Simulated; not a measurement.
# YRu3B2, r2SCAN: a self-consistent calculation at fixed positions

Program: an electronic-structure code (development build), plane waves with its own PAW datasets. The cell is a known structure type with other elements put in, at an estimated volume. It was generated, and needn't be a real material.

## Input

Lengths are in Å, energies in eV and positions fractional. Keys for the starting density, mixing and convergence are left out.

```yaml
crystal:
  lattice:
    - [5.507659, 0.0, 0.0]
    - [-2.75383, 4.769773, 0.0]
    - [0.0, 0.0, 3.016934]
  atoms:
    - { symbol: "Y", position: [0.0, 0.0, 0.0] }
    - { symbol: Ru, position: [0.5, 0.0, 0.5] }
    - { symbol: Ru, position: [0.5, 0.5, 0.5] }
    - { symbol: Ru, position: [0.0, 0.5, 0.5] }
    - { symbol: B, position: [0.3333, 0.6667, 0.0] }
    - { symbol: B, position: [0.6666, 0.3333, 0.0] }
kpoints:
  mp_grid: { grid: [4, 4, 6], shift: [0.0, 0.0, 0.0] }
magnetization:
  spin_polarized: false
scf:
  occupations: { method: fermi_dirac }
  lower_state_search: "off"
hamiltonian:
  pseudopotentials: { kind: paw }
  xc: r2scan
basis:
  ecutwfc: 500
```

## Result

- Free energy: -21848.0597 eV per cell, -3641.3433 eV per atom (its zero depends on the PAW datasets)
- Energy extrapolated to zero smearing: -21847.9949 eV per cell
- Valence electrons: 65
- k-points at the start of the run: 28
- Spin: not polarised

Electrons near each atom are the smooth valence density's integral over a sphere (radii in Å: Y 1.40, Ru 1.40, B 1.15). The spheres may overlap, only waves up to 11 Å⁻¹ are summed, and the values aren't ionic charges.

| Atom | Electrons |
|---|---|
| Y 1 | 8.93 |
| Ru 2 | 15.52 |
| Ru 3 | 15.52 |
| Ru 4 | 15.52 |
| B 5 | 3.15 |
| B 6 | 3.15 |

Long-wave Fourier components of the smooth valence density, as its integral over the cell times exp(-iG·r), in electrons:

| h k l | d, Å | Re | Im |
|---|---|---|---|
| 0 1 0 | 4.770 | -7.31 | 0.00 |
| 1 0 0 | 4.770 | -7.31 | 0.00 |
| 1 -1 0 | 4.770 | -7.31 | 0.00 |
| 0 0 1 | 3.017 | -21.1 | 0.00 |
| 1 1 0 | 2.754 | -2.01 | 0.00 |
| 1 -2 0 | 2.754 | -2.01 | 0.00 |
| 2 -1 0 | 2.754 | -2.01 | 0.00 |
| 0 1 1 | 2.550 | 11.4 | 0.00 |
| 0 1 -1 | 2.550 | 11.4 | 0.00 |
| 1 0 1 | 2.550 | 11.4 | 0.00 |
| 1 0 -1 | 2.550 | 11.4 | 0.00 |
| 1 -1 1 | 2.550 | 11.4 | 0.00 |
| 1 -1 -1 | 2.550 | 11.4 | 0.00 |
| 0 2 0 | 2.385 | 25.3 | 0.00 |

This state isn't known to be the ground state.
